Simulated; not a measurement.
# O7As2Mg2, PBE: a self-consistent calculation at fixed positions

Program: an electronic-structure code (development build), plane waves with its own PAW datasets. The cell is strained, with displaced atoms. It was generated, and needn't be a real material.

## Input

Lengths are in Å, energies in eV and positions fractional. Keys for the starting density, mixing and convergence are left out.

```yaml
crystal:
  lattice:
    - [3.366918, 4.249669, -0.010791]
    - [3.328426, -4.219878, -0.040049]
    - [1.197114, -0.010729, -4.681378]
  atoms:
    - { symbol: O, position: [0.367164, 0.016595, 0.289141] }
    - { symbol: O, position: [0.960882, 0.593608, 0.689089] }
    - { symbol: O, position: [0.567352, 0.904489, 0.694075] }
    - { symbol: O, position: [0.022462, 0.349016, 0.36859] }
    - { symbol: As, position: [0.236841, 0.205011, 0.12001] }
    - { symbol: As, position: [0.773146, 0.785477, 0.86963] }
    - { symbol: O, position: [0.420461, 0.376711, 0.770583] }
    - { symbol: O, position: [0.593815, 0.574028, 0.25076] }
    - { symbol: O, position: [0.005906, 0.980135, 0.018795] }
    - { symbol: Mg, position: [0.302245, 0.700474, 0.489226] }
    - { symbol: Mg, position: [0.680484, 0.349862, 0.44269] }
kpoints:
  mp_grid: { grid: [4, 4, 4], shift: [0.5, 0.0, 0.0] }
magnetization:
  spin_polarized: false
scf:
  occupations: { method: fermi_dirac }
  lower_state_search: "off"
hamiltonian:
  pseudopotentials: { kind: paw }
  xc: pbe
basis:
  ecutwfc: 420
```

## Result

- Free energy: -17530.0589 eV per cell, -1593.6417 eV per atom (its zero depends on the PAW datasets)
- Energy extrapolated to zero smearing: -17530.0589 eV per cell
- Valence electrons: 92
- k-points at the start of the run: 32
- Spin: not polarised

Electrons near each atom are the smooth valence density's integral over a sphere (radii in Å: O 0.95, As 1.40, Mg 1.40). The spheres may overlap, only waves up to 11 Å⁻¹ are summed, and the values aren't ionic charges.

| Atom | Electrons |
|---|---|
| O 1 | 6.03 |
| O 2 | 5.68 |
| O 3 | 5.76 |
| O 4 | 5.65 |
| As 5 | 16.31 |
| As 6 | 15.45 |
| O 7 | 5.71 |
| O 8 | 5.80 |
| O 9 | 5.87 |
| Mg 10 | 10.24 |
| Mg 11 | 10.83 |

Long-wave Fourier components of the smooth valence density, as the integral over the cell of the density times exp(-iG·r), in electrons:

| h k l | d, Å | Re | Im |
|---|---|---|---|
| 1 0 0 | 5.169 | -5.35 | -1.49 |
| 0 1 0 | 5.117 | -2.65 | 1.82 |
| 0 0 1 | 4.672 | -1.85 | -2.75 |
| 1 -1 0 | 4.235 | 16.3 | -5.58 |
| 1 0 1 | 3.872 | -6.73 | 0.78 |
| 0 1 1 | 3.870 | -3.90 | -1.77 |
| 1 1 0 | 3.237 | -12.1 | -6.56 |
| 1 0 -1 | 3.166 | 22.4 | -0.96 |
| 1 -1 -1 | 3.148 | 36.6 | -2.76 |
| 0 1 -1 | 3.143 | 32.6 | -0.01 |
| 1 -1 1 | 3.127 | 27.6 | -1.62 |
| 1 1 1 | 3.050 | -35.7 | -2.50 |
| 2 -1 0 | 2.598 | 5.00 | 4.57 |
| 2 0 0 | 2.585 | -9.34 | 1.18 |

This state isn't known to be the ground state.
